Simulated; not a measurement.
# Li2K2Sn2, a composed functional: a self-consistent calculation at fixed positions

Program: an electronic-structure code (development build), plane waves with its own PAW datasets. The cell is a known structure type with other elements put in, at an estimated volume. It was generated, and needn't be a real material.

## Input

Lengths are in Å, energies in eV and positions fractional. Keys for the starting density, mixing and convergence are left out.

```yaml
crystal:
  lattice:
    - [4.525218, 0.0, 0.0]
    - [0.0, 4.525218, 0.0]
    - [0.0, 0.0, 7.254174]
  atoms:
    - { symbol: Li, position: [0.75, 0.25, 0.0] }
    - { symbol: Li, position: [0.25, 0.75, 0.0] }
    - { symbol: K, position: [0.25, 0.25, 0.6453] }
    - { symbol: K, position: [0.75, 0.75, 0.3547] }
    - { symbol: Sn, position: [0.25, 0.25, 0.1996] }
    - { symbol: Sn, position: [0.75, 0.75, 0.8004] }
kpoints:
  mp_grid: { grid: [2, 2, 2], shift: [0, 0, 0] }
magnetization:
  spin_polarized: false
scf:
  occupations: { method: methfessel_paxton, width: 0.2852 }
hamiltonian:
  pseudopotentials: { kind: paw }
  xc: { preset: r2scan0, exx: 0.338 }
basis:
  ecutwfc: 500
```

## Result

The hybrid ran on the mesh above. Its free energy and density were then corrected to a 4×4×3 mesh, by adding the change that an r2SCAN run showed between the two meshes.

- Free energy: -15571.5837 eV per cell, -2595.2640 eV per atom (its zero depends on the PAW datasets)
- Valence electrons: 52
- k-points at the start of the run: 6
- Spin: not polarised

Electrons near each atom are the smooth valence density's integral over a sphere (radii in Å: Li 1.40, K 1.40, Sn 1.40). The spheres may overlap, only waves up to 11 Å⁻¹ are summed, and the values aren't ionic charges.

| Atom | Electrons |
|---|---|
| Li 1 | 2.90 |
| Li 2 | 2.90 |
| K 3 | 7.91 |
| K 4 | 7.91 |
| Sn 5 | 12.27 |
| Sn 6 | 12.27 |

Long-wave Fourier components of the smooth valence density, as its integral over the cell times exp(-iG·r), in electrons:

| h k l | d, Å | Re | Im |
|---|---|---|---|
| 0 0 1 | 7.254 | 3.64 | 0.00 |
| 0 1 1 | 3.839 | -9.03 | 0.00 |
| 0 1 -1 | 3.839 | 9.03 | 0.00 |
| 1 0 1 | 3.839 | -9.03 | 0.00 |
| 1 0 -1 | 3.839 | 9.03 | 0.00 |
| 0 0 2 | 3.627 | -14.1 | 0.00 |
| 1 1 0 | 3.200 | -24.0 | 0.00 |
| 1 -1 0 | 3.200 | 24.0 | 0.00 |
| 1 1 1 | 2.928 | 4.75 | 0.00 |
| 1 1 -1 | 2.928 | 4.75 | 0.00 |
| 1 -1 1 | 2.928 | -4.75 | 0.00 |
| 1 -1 -1 | 2.928 | -4.75 | 0.00 |
| 0 1 2 | 2.830 | -18.3 | 0.00 |
| 0 1 -2 | 2.830 | 18.3 | 0.00 |

This state isn't known to be the ground state.
